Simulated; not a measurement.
# Zn2K2Sb2, PBE: a self-consistent calculation at fixed positions

Program: an electronic-structure code (development build), plane waves with its own PAW datasets. The cell is a known structure type with other elements put in, then strained and with its atoms displaced. It was generated, and needn't be a real material.

## Input

Lengths are in Å, energies in eV and positions fractional. Keys for the starting density, mixing and convergence are left out.

```yaml
crystal:
  lattice:
    - [4.689936, 0.019763, 0.000551]
    - [0.019763, 4.736701, 2.2e-05]
    - [0.000929, 3.8e-05, 7.935992]
  atoms:
    - { symbol: Zn, position: [0.808668, 0.282618, 0.498459] }
    - { symbol: Zn, position: [0.339143, 0.718109, 0.540328] }
    - { symbol: K, position: [0.181721, 0.22069, 0.109748] }
    - { symbol: K, position: [0.770532, 0.754628, 0.810511] }
    - { symbol: Sb, position: [0.262847, 0.250539, 0.754141] }
    - { symbol: Sb, position: [0.732615, 0.772785, 0.285479] }
kpoints:
  mp_grid: { grid: [4, 4, 3], shift: [0.5, 0.5, 0.0] }
magnetization:
  spin_polarized: false
scf:
  occupations: { method: fermi_dirac, width: 0.0914 }
  lower_state_search: "off"
hamiltonian:
  pseudopotentials: { kind: paw }
  xc: pbe
basis:
  ecutwfc: 420
```

## Result

- Free energy: -22683.5317 eV per cell, -3780.5886 eV per atom (its zero depends on the PAW datasets)
- Energy extrapolated to zero smearing: -22683.5310 eV per cell
- Valence electrons: 72
- k-points at the start of the run: 24
- Spin: not polarised

Electrons near each atom are the smooth valence density's integral over a sphere (radii in Å: Zn 1.40, K 1.40, Sb 1.40). The spheres may overlap, only waves up to 11 Å⁻¹ are summed, and the values aren't ionic charges.

| Atom | Electrons |
|---|---|
| Zn 1 | 10.96 |
| Zn 2 | 11.02 |
| K 3 | 7.91 |
| K 4 | 7.90 |
| Sb 5 | 13.17 |
| Sb 6 | 13.07 |

Long-wave Fourier components of the smooth valence density, as the integral over the cell of the density times exp(-iG·r), in electrons:

| h k l | d, Å | Re | Im |
|---|---|---|---|
| 0 0 1 | 7.936 | -15.7 | 5.41 |
| 0 1 0 | 4.737 | -1.00 | -0.01 |
| 1 0 0 | 4.690 | -0.30 | 1.37 |
| 0 1 1 | 4.067 | 13.9 | -7.46 |
| 0 1 -1 | 4.067 | -5.08 | -2.25 |
| 1 0 1 | 4.038 | 18.3 | -7.84 |
| 1 0 -1 | 4.037 | -10.3 | -3.94 |
| 0 0 2 | 3.968 | -6.22 | -0.96 |
| 1 1 0 | 3.347 | -13.5 | -9.17 |
| 1 -1 0 | 3.319 | 14.5 | 10.0 |
| 1 1 1 | 3.084 | -20.7 | 5.17 |
| 1 1 -1 | 3.083 | -15.9 | 5.82 |
| 1 -1 1 | 3.062 | 21.1 | -6.19 |
| 1 -1 -1 | 3.062 | 15.7 | -7.38 |

This state isn't known to be the ground state.
